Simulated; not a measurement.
# HfC2, RPBE: a self-consistent calculation at fixed positions

Program: an electronic-structure code (development build), plane waves with its own PAW datasets. The cell is disordered. It was generated, and needn't be a real material.

## Input

Lengths are in Å, energies in eV and positions fractional. Keys for the starting density, mixing and convergence are left out.

```yaml
crystal:
  lattice:
    - [3.862081, -0.356339, 0.740728]
    - [-0.487437, 2.946564, 1.286436]
    - [0.115282, -0.414055, 3.044318]
  atoms:
    - { symbol: Hf, position: [0.67299, 0.74758, 0.572148] }
    - { symbol: C, position: [0.208116, 0.124209, 0.715295] }
    - { symbol: C, position: [0.022323, 0.443106, 0.052076] }
kpoints:
  mp_grid: { grid: [5, 6, 6], shift: [0.5, 0.0, 0.0] }
magnetization:
  spin_polarized: false
scf:
  occupations: { method: gaussian, width: 0.0429 }
  lower_state_search: "off"
hamiltonian:
  pseudopotentials: { kind: paw }
  xc: rpbe
basis:
  ecutwfc: 420
```

## Result

- Free energy: -16235.0452 eV per cell, -5411.6817 eV per atom (its zero depends on the PAW datasets)
- Energy extrapolated to zero smearing: -16235.0440 eV per cell
- Valence electrons: 34
- k-points at the start of the run: 92
- Spin: not polarised

Electrons near each atom are the smooth valence density's integral over a sphere (radii in Å: Hf 1.40, C 1.06). The spheres may overlap, only waves up to 11 Å⁻¹ are summed, and the values aren't ionic charges.

| Atom | Electrons |
|---|---|
| Hf 1 | 24.09 |
| C 2 | 3.59 |
| C 3 | 3.67 |

Long-wave Fourier components of the smooth valence density, as its integral over the cell times exp(-iG·r), in electrons:

| h k l | d, Å | Re | Im |
|---|---|---|---|
| 1 0 0 | 3.735 | -5.65 | 14.3 |
| 0 1 0 | 3.052 | -0.81 | 15.0 |
| 0 0 1 | 2.839 | -13.5 | 8.69 |
| 1 -1 0 | 2.686 | 14.2 | 7.11 |
| 1 0 1 | 2.661 | 3.97 | -15.9 |
| 0 1 1 | 2.506 | -7.39 | -12.1 |
| 1 1 1 | 2.147 | 13.0 | 0.35 |
| 1 1 0 | 2.135 | -13.5 | -7.71 |
| 1 -1 -1 | 2.020 | -9.45 | -10.5 |
| 1 0 -1 | 1.999 | 9.76 | -6.89 |
| 1 -1 1 | 1.889 | -11.7 | 1.55 |
| 2 0 0 | 1.867 | -6.24 | -9.71 |
| 2 0 1 | 1.820 | 10.6 | 4.33 |
| 0 1 -1 | 1.815 | 3.40 | -10.6 |

This state isn't known to be the ground state.
